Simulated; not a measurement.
# Sn3NiSr, r2SCAN: a self-consistent calculation at fixed positions

Program: an electronic-structure code (development build), plane waves with its own PAW datasets. The cell is strained, with displaced atoms. It was generated, and needn't be a real material.

## Input

Lengths are in Å, energies in eV and positions fractional. Keys for the starting density, mixing and convergence are left out.

```yaml
crystal:
  lattice:
    - [0.024866, 4.803237, -0.059058]
    - [4.757627, 0.024866, -0.058407]
    - [2.458279, 2.481831, -5.493133]
  atoms:
    - { symbol: Sn, position: [0.747552, 0.253782, 0.495215] }
    - { symbol: Sn, position: [0.255853, 0.754014, 0.496782] }
    - { symbol: Sn, position: [0.438959, 0.417946, 0.136086] }
    - { symbol: Ni, position: [0.662447, 0.665934, 0.672906] }
    - { symbol: Sr, position: [0.994096, 0.994295, 0.999979] }
kpoints:
  mp_grid: { grid: [4, 4, 4], shift: [0.5, 0.5, 0.5] }
magnetization:
  spin_polarized: false
scf:
  occupations: { method: fermi_dirac }
  lower_state_search: "off"
hamiltonian:
  pseudopotentials: { kind: paw }
  xc: r2scan
basis:
  ecutwfc: 500
```

## Result

- Free energy: -27518.4520 eV per cell, -5503.6904 eV per atom (its zero depends on the PAW datasets)
- Energy extrapolated to zero smearing: -27518.4280 eV per cell
- Valence electrons: 70
- k-points at the start of the run: 32
- Spin: not polarised

Electrons near each atom are the smooth valence density's integral over a sphere (radii in Å: Sn 1.40, Ni 1.38, Sr 1.40). The spheres may overlap, only waves up to 11 Å⁻¹ are summed, and the values aren't ionic charges.

| Atom | Electrons |
|---|---|
| Sn 1 | 12.30 |
| Sn 2 | 12.30 |
| Sn 3 | 12.33 |
| Ni 4 | 17.74 |
| Sr 5 | 8.03 |

Long-wave Fourier components of the smooth valence density, as the integral over the cell of the density times exp(-iG·r), in electrons:

| h k l | d, Å | Re | Im |
|---|---|---|---|
| 0 0 1 | 5.432 | -15.7 | 5.25 |
| 1 0 1 | 4.433 | -10.3 | -8.52 |
| 0 1 1 | 4.397 | -11.9 | -9.63 |
| 1 0 0 | 4.353 | -12.1 | 9.74 |
| 0 1 0 | 4.319 | -10.6 | 8.64 |
| 1 1 1 | 3.396 | 10.6 | 0.84 |
| 1 -1 0 | 3.363 | 10.5 | -1.10 |
| 1 0 2 | 2.926 | 15.4 | 7.21 |
| 1 1 2 | 2.926 | 19.7 | 6.76 |
| 0 1 2 | 2.916 | 15.1 | 6.60 |
| 1 -1 -1 | 2.859 | 19.8 | -6.91 |
| 1 -1 1 | 2.859 | 17.7 | 5.73 |
| 1 0 -1 | 2.858 | 15.4 | -6.38 |
| 0 1 -1 | 2.848 | 16.1 | -6.93 |

This state isn't known to be the ground state. Spin polarisation was switched off, and a magnetic state may lie much lower.
